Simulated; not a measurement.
# Au4As4Se4, a composed functional: a self-consistent calculation at fixed positions

Program: an electronic-structure code (development build), plane waves with its own PAW datasets. The cell is a known structure type with other elements put in, then strained and with its atoms displaced. It was generated, and needn't be a real material.

## Input

Lengths are in Å, energies in eV and positions fractional. Keys for the starting density, mixing and convergence are left out.

```yaml
crystal:
  lattice:
    - [6.074001, -0.042911, 0.108807]
    - [-0.042911, 6.067194, 0.078734]
    - [0.108807, 0.078734, 5.994143]
  atoms:
    - { symbol: Au, position: [0.969884, 0.000278, 0.994691] }
    - { symbol: Au, position: [0.537677, 0.988863, 0.465023] }
    - { symbol: Au, position: [0.452808, 0.493735, 0.00896] }
    - { symbol: Au, position: [0.010961, 0.494158, 0.521017] }
    - { symbol: As, position: [0.613256, 0.599967, 0.623407] }
    - { symbol: As, position: [0.88558, 0.404988, 0.126039] }
    - { symbol: As, position: [0.12004, 0.866631, 0.409163] }
    - { symbol: As, position: [0.377003, 0.100175, 0.869371] }
    - { symbol: Se, position: [0.405754, 0.40072, 0.386573] }
    - { symbol: Se, position: [0.09278, 0.628668, 0.87921] }
    - { symbol: Se, position: [0.898997, 0.119281, 0.602393] }
    - { symbol: Se, position: [0.625059, 0.86201, 0.112006] }
kpoints:
  mp_grid: { grid: [3, 3, 3], shift: [0.0, 0.5, 0.0] }
magnetization:
  spin_polarized: false
scf:
  occupations: { method: cold, width: 0.2434 }
  lower_state_search: "off"
hamiltonian:
  pseudopotentials: { kind: paw }
  xc: { exchange: r2scan, correlation: pbesol }
basis:
  ecutwfc: 500
```

## Result

- Free energy: -94122.1629 eV per cell, -7843.5136 eV per atom (its zero depends on the PAW datasets)
- Energy extrapolated to zero smearing: -94122.1528 eV per cell
- Valence electrons: 200
- k-points at the start of the run: 14
- Spin: not polarised

Electrons near each atom are the smooth valence density's integral over a sphere (radii in Å: Au 1.40, As 1.40, Se 1.40). The spheres may overlap, only waves up to 11 Å⁻¹ are summed, and the values aren't ionic charges.

| Atom | Electrons |
|---|---|
| Au 1 | 18.18 |
| Au 2 | 18.15 |
| Au 3 | 18.19 |
| Au 4 | 18.30 |
| As 5 | 14.27 |
| As 6 | 14.16 |
| As 7 | 14.20 |
| As 8 | 14.02 |
| Se 9 | 15.46 |
| Se 10 | 15.50 |
| Se 11 | 15.45 |
| Se 12 | 15.49 |

Long-wave Fourier components of the smooth valence density, as its integral over the cell times exp(-iG·r), in electrons:

| h k l | d, Å | Re | Im |
|---|---|---|---|
| 1 0 0 | 6.071 | 2.41 | 2.82 |
| 0 1 0 | 6.065 | -3.86 | 5.40 |
| 0 0 1 | 5.990 | -2.71 | 0.36 |
| 1 0 1 | 4.343 | 4.02 | 7.54 |
| 1 -1 0 | 4.323 | 1.59 | 8.57 |
| 0 1 1 | 4.319 | 1.13 | 4.05 |
| 1 1 0 | 4.259 | 1.11 | 8.79 |
| 0 1 -1 | 4.206 | -0.46 | 3.65 |
| 1 0 -1 | 4.188 | -3.74 | -10.6 |
| 1 1 1 | 3.546 | 9.48 | 4.27 |
| 1 -1 1 | 3.517 | 20.8 | 0.11 |
| 1 -1 -1 | 3.494 | 11.3 | 0.29 |
| 1 1 -1 | 3.401 | 5.92 | 1.68 |
| 2 0 0 | 3.035 | 58.4 | 3.59 |

This state isn't known to be the ground state.
